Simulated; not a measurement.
# BeSe, PBE: a self-consistent calculation at fixed positions

Program: an electronic-structure code (development build), plane waves with its own PAW datasets. The cell matches entry 9008837 of the Crystallography Open Database, at 1.000 times its volume per atom.

## Input

Lengths are in Å, energies in eV and positions fractional. Keys for the starting density, mixing and convergence are left out.

```yaml
crystal:
  lattice:
    - [0.0, 2.535313, 2.535313]
    - [2.535313, 0.0, 2.535313]
    - [2.535313, 2.535313, 0.0]
  atoms:
    - { symbol: Be, position: [0.0, 0.0, 0.0] }
    - { symbol: Se, position: [0.25, 0.25, 0.25] }
kpoints:
  mp_grid: { grid: [6, 6, 6], shift: [0.0, 0.0, 0.0] }
magnetization:
  spin_polarized: false
scf:
  occupations: { method: fermi_dirac }
  lower_state_search: "off"
hamiltonian:
  pseudopotentials: { kind: paw }
  xc: pbe
basis:
  ecutwfc: 420
```

## Result

- Free energy: -5563.3996 eV per cell, -2781.6998 eV per atom (its zero depends on the PAW datasets)
- Energy extrapolated to zero smearing: -5563.3996 eV per cell
- Valence electrons: 18
- k-points at the start of the run: 16
- Spin: not polarised

Electrons near each atom are the smooth valence density's integral over a sphere (radii in Å: Be 1.31, Se 1.40). The spheres may overlap, only waves up to 11 Å⁻¹ are summed, and the values aren't ionic charges.

| Atom | Electrons |
|---|---|
| Be 1 | 2.28 |
| Se 2 | 15.32 |

Long-wave Fourier components of the smooth valence density, as its integral over the cell times exp(-iG·r), in electrons:

| h k l | d, Å | Re | Im |
|---|---|---|---|
| 0 1 0 | 2.928 | 0.54 | -10.8 |
| 1 0 0 | 2.928 | 0.54 | -10.8 |
| 1 1 1 | 2.928 | 0.54 | 10.8 |
| 0 0 1 | 2.928 | 0.54 | -10.8 |
| 0 1 1 | 2.535 | -9.35 | 0.00 |
| 1 0 1 | 2.535 | -9.35 | 0.00 |
| 1 1 0 | 2.535 | -9.35 | 0.00 |
| 0 1 -1 | 1.793 | 6.90 | 0.00 |
| 1 0 -1 | 1.793 | 6.90 | 0.00 |
| 1 1 2 | 1.793 | 6.90 | 0.00 |
| 1 2 1 | 1.793 | 6.90 | 0.00 |
| 1 -1 0 | 1.793 | 6.90 | 0.00 |
| 2 1 1 | 1.793 | 6.90 | 0.00 |
| 0 1 2 | 1.529 | -0.11 | 5.69 |

This state isn't known to be the ground state.
